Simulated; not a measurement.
# Hg6Mn2, PBE: a self-consistent calculation at fixed positions

Program: an electronic-structure code (development build), plane waves with its own PAW datasets. The cell is a known structure type with other elements put in, then strained and with its atoms displaced. It was generated, and needn't be a real material.

## Input

Lengths are in Å, energies in eV and positions fractional. Keys for the starting density, mixing and convergence are left out.

```yaml
crystal:
  lattice:
    - [6.463479, -0.089837, -0.03977]
    - [-3.309541, 5.595698, -0.013516]
    - [-0.029028, -0.028151, 4.655391]
  atoms:
    - { symbol: Hg, position: [0.884039, 0.687603, 0.232776] }
    - { symbol: Hg, position: [0.110266, 0.831042, 0.723391] }
    - { symbol: Hg, position: [0.345657, 0.186172, 0.278362] }
    - { symbol: Hg, position: [0.190512, 0.320316, 0.763881] }
    - { symbol: Hg, position: [0.868212, 0.202842, 0.236836] }
    - { symbol: Hg, position: [0.680543, 0.882684, 0.729382] }
    - { symbol: Mn, position: [0.304355, 0.687558, 0.267292] }
    - { symbol: Mn, position: [0.660798, 0.349262, 0.725031] }
kpoints:
  mp_grid: { grid: [3, 3, 4], shift: [0.0, 0.0, 0.5] }
magnetization:
  spin_polarized: false
scf:
  occupations: { method: methfessel_paxton, width: 0.0274 }
  lower_state_search: "off"
hamiltonian:
  pseudopotentials: { kind: paw }
  xc: pbe
basis:
  ecutwfc: 420
```

## Result

- Free energy: -90671.0020 eV per cell, -11333.8753 eV per atom (its zero depends on the PAW datasets)
- Energy extrapolated to zero smearing: -90671.0023 eV per cell
- Valence electrons: 150
- k-points at the start of the run: 18
- Spin: not polarised

Electrons near each atom are the smooth valence density's integral over a sphere (radii in Å: Hg 1.40, Mn 1.40). The spheres may overlap, only waves up to 11 Å⁻¹ are summed, and the values aren't ionic charges.

| Atom | Electrons |
|---|---|
| Hg 1 | 18.70 |
| Hg 2 | 18.72 |
| Hg 3 | 18.64 |
| Hg 4 | 18.62 |
| Hg 5 | 18.59 |
| Hg 6 | 18.56 |
| Mn 7 | 13.99 |
| Mn 8 | 14.02 |

Long-wave Fourier components of the smooth valence density, as its integral over the cell times exp(-iG·r), in electrons:

| h k l | d, Å | Re | Im |
|---|---|---|---|
| 1 -1 0 | 5.653 | 5.09 | -7.29 |
| 0 1 0 | 5.549 | 6.05 | -3.86 |
| 1 0 0 | 5.517 | 15.4 | -2.73 |
| 0 0 1 | 4.655 | -6.54 | -0.09 |
| 1 -1 -1 | 3.602 | 5.79 | -6.53 |
| 0 1 -1 | 3.588 | -0.10 | -6.26 |
| 1 0 -1 | 3.588 | 6.78 | 6.77 |
| 1 -1 1 | 3.585 | -3.95 | 14.5 |
| 0 1 1 | 3.545 | -5.29 | 3.23 |
| 1 0 1 | 3.528 | 1.49 | -2.12 |
| 1 -2 0 | 3.250 | -6.54 | 13.7 |
| 2 -1 0 | 3.231 | -5.47 | -11.3 |
| 1 1 0 | 3.172 | -4.30 | 13.2 |
| 2 -2 0 | 2.826 | -47.6 | -8.69 |

This state isn't known to be the ground state.
